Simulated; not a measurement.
# RhCoO2, a composed functional: a self-consistent calculation at fixed positions

Program: an electronic-structure code (development build), plane waves with its own PAW datasets. The cell is a known structure type with other elements put in, then strained and with its atoms displaced. It was generated, and needn't be a real material.

## Input

Lengths are in Å, energies in eV and positions fractional. Keys for the starting density, mixing and convergence are left out.

```yaml
crystal:
  lattice:
    - [1.41051, 2.417754, -0.018491]
    - [-1.377391, 2.398633, -0.014788]
    - [-0.018797, -1.645712, 5.79532]
  atoms:
    - { symbol: Rh, position: [0.048522, 0.027825, 0.008337], spin: 1.0 }
    - { symbol: Co, position: [0.524784, 0.467027, 0.492499], spin: 3.0 }
    - { symbol: O, position: [0.110023, 0.143309, 0.35141] }
    - { symbol: O, position: [0.849672, 0.897456, 0.64294] }
kpoints:
  mp_grid: { grid: [5, 5, 2], shift: [0, 0, 0] }
magnetization:
  spin_polarized: true
scf:
  occupations: { method: fermi_dirac }
hamiltonian:
  pseudopotentials: { kind: paw }
  xc: { exchange: pbesol, correlation: pbesol, exx: { coeff: 0.176 } }
basis:
  ecutwfc: 420
```

## Result

The hybrid ran on the mesh above. Its free energy and density were then corrected to a 7×7×3 mesh, by adding the change that a PBEsol run showed between the two meshes.

- Free energy: -12572.9060 eV per cell, -3143.2265 eV per atom (its zero depends on the PAW datasets)
- Valence electrons: 46
- k-points at the start of the run: 26
- Spin: collinear
- Total spin moment of the cell: about 0.0 μB

Electrons near each atom are the smooth valence density's integral over a sphere (radii in Å: Rh 1.40, Co 1.39, O 0.95). The spheres may overlap, only waves up to 11 Å⁻¹ are summed, and the values aren't ionic charges. The spin moments are the program's own, from other spheres that don't overlap.

| Atom | Electrons | Spin moment, μB |
|---|---|---|
| Rh 1 | 16.25 | -0.02 |
| Co 2 | 19.29 | 0.00 |
| O 3 | 5.92 | -0.01 |
| O 4 | 5.85 | -0.01 |

Long-wave Fourier components of the smooth valence density, as its integral over the cell times exp(-iG·r), in electrons:

| h k l | d, Å | Re | Im |
|---|---|---|---|
| 0 0 1 | 5.784 | -7.34 | -1.61 |
| 0 0 2 | 2.892 | 20.3 | -0.03 |
| 1 0 0 | 2.401 | 2.26 | -0.20 |
| 1 1 -1 | 2.389 | 2.63 | -3.64 |
| 0 1 0 | 2.374 | 2.76 | -4.37 |
| 1 0 -1 | 2.343 | 19.8 | -4.09 |
| 0 1 -1 | 2.314 | 19.4 | 0.59 |
| 1 1 0 | 2.312 | 17.7 | -3.18 |
| 1 1 -2 | 2.118 | 10.6 | -2.84 |
| 1 0 1 | 2.110 | 10.3 | -4.55 |
| 0 1 1 | 2.095 | 10.3 | 1.60 |
| 1 0 -2 | 1.998 | -7.98 | 0.57 |
| 0 1 -2 | 1.977 | -7.89 | -0.69 |
| 1 1 1 | 1.966 | -8.35 | -4.30 |

This state isn't known to be the ground state.
